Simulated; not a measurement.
# Ag10Eu2, r2SCAN +U: a self-consistent calculation at fixed positions

Program: an electronic-structure code (development build), plane waves with its own PAW datasets. The cell matches entry 2105375 of the Crystallography Open Database, at 0.993 times its volume per atom.

## Input

Lengths are in Å, energies in eV and positions fractional. Keys for the starting density, mixing and convergence are left out.

```yaml
crystal:
  lattice:
    - [5.60681041, 0.0, 0.0]
    - [-2.80340521, 4.85564088, 0.0]
    - [0.0, 0.0, 9.26583758]
  atoms:
    - { symbol: Ag, position: [0.3333, 0.6667, 0.0] }
    - { symbol: Ag, position: [0.3333, 0.6667, 0.5] }
    - { symbol: Ag, position: [0.6666, 0.3333, 0.0] }
    - { symbol: Ag, position: [0.6666, 0.3333, 0.5] }
    - { symbol: Ag, position: [0.5, 0.0, 0.25] }
    - { symbol: Ag, position: [0.5, 0.0, 0.75] }
    - { symbol: Ag, position: [0.5, 0.5, 0.25] }
    - { symbol: Ag, position: [0.5, 0.5, 0.75] }
    - { symbol: Ag, position: [0.0, 0.5, 0.25] }
    - { symbol: Ag, position: [0.0, 0.5, 0.75] }
    - { symbol: Eu, position: [0.0, 0.0, 0.0] }
    - { symbol: Eu, position: [0.0, 0.0, 0.5] }
kpoints:
  mp_grid: { grid: [4, 4, 2], shift: [0.0, 0.0, 0.0] }
magnetization:
  spin_polarized: true
scf:
  occupations: { method: fermi_dirac, width: 0.1396 }
hamiltonian:
  pseudopotentials: { kind: paw }
  xc: r2scan
  hubbard:
    projectors: all-electron-ortho-atomic
    sites: [{ species: Eu, l: f, u_eff: 5.92 }]
basis:
  ecutwfc: 500
```

## Result

- Free energy: -93601.6465 eV per cell, -7800.1372 eV per atom (its zero depends on the PAW datasets)
- Energy extrapolated to zero smearing: -93601.4809 eV per cell
- Valence electrons: 224
- k-points at the start of the run: 14
- Spin: collinear

Electrons near each atom are the smooth valence density's integral over a sphere (radii in Å: Ag 1.40, Eu 1.40). The spheres may overlap, only waves up to 11 Å⁻¹ are summed, and the values aren't ionic charges. The spin moments are the program's own, from other spheres that don't overlap.

| Atom | Electrons | Spin moment, μB |
|---|---|---|
| Ag 1 | 18.15 | 0.01 |
| Ag 2 | 18.15 | 0.01 |
| Ag 3 | 18.15 | 0.01 |
| Ag 4 | 18.15 | 0.01 |
| Ag 5 | 18.15 | 0.01 |
| Ag 6 | 18.15 | 0.01 |
| Ag 7 | 18.15 | 0.01 |
| Ag 8 | 18.15 | 0.01 |
| Ag 9 | 18.15 | 0.01 |
| Ag 10 | 18.15 | 0.01 |
| Eu 11 | 14.81 | 7.00 |
| Eu 12 | 14.81 | 7.00 |

Long-wave Fourier components of the smooth valence density, as its integral over the cell times exp(-iG·r), in electrons:

| h k l | d, Å | Re | Im |
|---|---|---|---|
| 0 1 0 | 4.856 | -38.0 | 0.00 |
| 1 0 0 | 4.856 | -38.0 | -0.01 |
| 1 -1 0 | 4.856 | -38.0 | -0.01 |
| 0 0 2 | 4.633 | -5.71 | 0.00 |
| 0 1 2 | 3.352 | 21.4 | 0.00 |
| 0 1 -2 | 3.352 | 21.4 | 0.00 |
| 1 0 2 | 3.352 | 21.4 | -0.01 |
| 1 0 -2 | 3.352 | 21.4 | -0.01 |
| 1 -1 2 | 3.352 | 21.4 | -0.01 |
| 1 -1 -2 | 3.352 | 21.4 | -0.01 |
| 1 1 0 | 2.803 | 42.4 | 0.02 |
| 1 -2 0 | 2.803 | 42.4 | 0.02 |
| 2 -1 0 | 2.803 | 42.4 | 0.03 |
| 0 2 0 | 2.428 | 57.9 | 0.00 |

This state isn't known to be the ground state.
